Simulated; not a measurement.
# Ag4Lu, a composed functional: a self-consistent calculation at fixed positions

Program: an electronic-structure code (development build), plane waves with its own PAW datasets. The cell matches entry 2105365 of the Crystallography Open Database, at 0.973 times its volume per atom.

## Input

Lengths are in Å, energies in eV and positions fractional. Keys for the starting density, mixing and convergence are left out.

```yaml
crystal:
  lattice:
    - [-3.30405102, 3.30405102, 2.05987983]
    - [3.30405102, -3.30405102, 2.05987983]
    - [3.30405102, 3.30405102, -2.05987983]
  atoms:
    - { symbol: Ag, position: [0.4, 0.2, 0.6] }
    - { symbol: Ag, position: [0.2, 0.6, 0.8] }
    - { symbol: Ag, position: [0.6, 0.8, 0.4] }
    - { symbol: Ag, position: [0.8, 0.4, 0.2] }
    - { symbol: Lu, position: [0.0, 0.0, 0.0] }
kpoints:
  mp_grid: { grid: [5, 5, 4], shift: [0.5, 0.5, 0.5] }
magnetization:
  spin_polarized: false
scf:
  occupations: { method: cold, width: 0.0229 }
  lower_state_search: "off"
hamiltonian:
  pseudopotentials: { kind: paw }
  xc: { exchange: slater, correlation: lyp }
basis:
  ecutwfc: 420
```

## Result

- Free energy: -44007.9639 eV per cell, -8801.5928 eV per atom (its zero depends on the PAW datasets)
- Energy extrapolated to zero smearing: -44007.9638 eV per cell
- Valence electrons: 101
- k-points at the start of the run: 50
- Spin: not polarised

Electrons near each atom are the smooth valence density's integral over a sphere (radii in Å: Ag 1.40, Lu 1.40). The spheres may overlap, only waves up to 11 Å⁻¹ are summed, and the values aren't ionic charges.

| Atom | Electrons |
|---|---|
| Ag 1 | 18.16 |
| Ag 2 | 18.15 |
| Ag 3 | 18.16 |
| Ag 4 | 18.15 |
| Lu 5 | 22.98 |

Long-wave Fourier components of the smooth valence density, as its integral over the cell times exp(-iG·r), in electrons:

| h k l | d, Å | Re | Im |
|---|---|---|---|
| 0 0 1 | 4.673 | 5.03 | 0.00 |
| 1 -1 0 | 4.673 | 5.03 | 0.00 |
| 1 0 0 | 3.496 | 4.66 | 0.00 |
| 1 0 -1 | 3.496 | 4.67 | 0.00 |
| 0 1 0 | 3.496 | 4.66 | 0.00 |
| 0 1 -1 | 3.496 | 4.66 | 0.00 |
| 1 -1 1 | 3.304 | 4.59 | 0.00 |
| 1 -1 -1 | 3.304 | 4.59 | 0.00 |
| 0 1 -2 | 2.401 | 56.0 | 0.00 |
| 1 0 1 | 2.401 | 56.0 | 0.00 |
| 1 0 -2 | 2.401 | 4.47 | 0.00 |
| 2 -1 0 | 2.401 | 4.47 | 0.00 |
| 2 -1 -1 | 2.401 | 56.0 | 0.00 |
| 0 1 1 | 2.401 | 4.48 | 0.00 |

This state isn't known to be the ground state.
